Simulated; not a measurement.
# O8B4Li4, a composed functional: a self-consistent calculation at fixed positions

Program: an electronic-structure code (development build), plane waves with its own PAW datasets. The cell is strained, with displaced atoms. It was generated, and needn't be a real material.

## Input

Lengths are in Å, energies in eV and positions fractional. Keys for the starting density, mixing and convergence are left out.

```yaml
crystal:
  lattice:
    - [5.975182, 0.09849, -0.048786]
    - [0.073353, 4.478577, -0.026276]
    - [-2.850825, -0.081474, 5.96825]
  atoms:
    - { symbol: O, position: [0.087941, 0.359448, 0.247052] }
    - { symbol: O, position: [0.906721, 0.849333, 0.226258] }
    - { symbol: O, position: [0.914678, 0.640835, 0.753169] }
    - { symbol: O, position: [0.075418, 0.130001, 0.749723] }
    - { symbol: B, position: [0.132232, 0.657609, 0.276625] }
    - { symbol: B, position: [0.852909, 0.196442, 0.223633] }
    - { symbol: B, position: [0.887951, 0.341739, 0.737569] }
    - { symbol: B, position: [0.127805, 0.809963, 0.750846] }
    - { symbol: O, position: [0.358876, 0.768147, 0.311457] }
    - { symbol: O, position: [0.652636, 0.299091, 0.176069] }
    - { symbol: O, position: [0.645919, 0.219734, 0.682952] }
    - { symbol: O, position: [0.368762, 0.739993, 0.839535] }
    - { symbol: Li, position: [0.433043, 0.179119, 0.334586] }
    - { symbol: Li, position: [0.562942, 0.717772, 0.157694] }
    - { symbol: Li, position: [0.563736, 0.80508, 0.650192] }
    - { symbol: Li, position: [0.439662, 0.291449, 0.851463] }
kpoints:
  mp_grid: { grid: [4, 4, 3], shift: [0.0, 0.5, 0.5] }
magnetization:
  spin_polarized: false
scf:
  occupations: { method: fermi_dirac }
  lower_state_search: "off"
hamiltonian:
  pseudopotentials: { kind: paw }
  xc: { exchange: r2scan, correlation: pbe }
basis:
  ecutwfc: 500
```

## Result

- Free energy: -6013.2214 eV per cell, -375.8263 eV per atom (its zero depends on the PAW datasets)
- Energy extrapolated to zero smearing: -6013.2214 eV per cell
- Valence electrons: 72
- k-points at the start of the run: 24
- Spin: not polarised

Electrons near each atom are the smooth valence density's integral over a sphere (radii in Å: O 0.95, B 1.15, Li 1.40). The spheres may overlap, only waves up to 11 Å⁻¹ are summed, and the values aren't ionic charges.

| Atom | Electrons |
|---|---|
| O 1 | 5.99 |
| O 2 | 5.89 |
| O 3 | 6.02 |
| O 4 | 6.01 |
| B 5 | 4.94 |
| B 6 | 5.11 |
| B 7 | 4.92 |
| B 8 | 4.71 |
| O 9 | 5.92 |
| O 10 | 6.12 |
| O 11 | 5.85 |
| O 12 | 5.95 |
| Li 13 | 3.36 |
| Li 14 | 3.78 |
| Li 15 | 3.39 |
| Li 16 | 3.31 |

Long-wave Fourier components of the smooth valence density, as the integral over the cell of the density times exp(-iG·r), in electrons:

| h k l | d, Å | Re | Im |
|---|---|---|---|
| 0 0 1 | 5.944 | 2.14 | -0.46 |
| 1 0 0 | 5.369 | 1.78 | 1.04 |
| 1 0 -1 | 5.305 | 0.51 | -0.26 |
| 0 1 0 | 4.476 | -0.32 | 0.84 |
| 0 1 -1 | 3.596 | -2.75 | -1.02 |
| 0 1 1 | 3.557 | -1.78 | 2.55 |
| 1 1 -1 | 3.481 | -1.54 | -0.49 |
| 1 1 0 | 3.481 | 7.27 | -1.33 |
| 1 -1 0 | 3.397 | -8.59 | 0.16 |
| 1 -1 -1 | 3.365 | -2.87 | -0.23 |
| 1 0 1 | 3.325 | -0.56 | 0.84 |
| 1 0 -2 | 3.279 | -25.8 | 0.98 |
| 2 0 -1 | 2.986 | -0.08 | -0.81 |
| 0 0 2 | 2.972 | -36.0 | -1.31 |

This state isn't known to be the ground state.
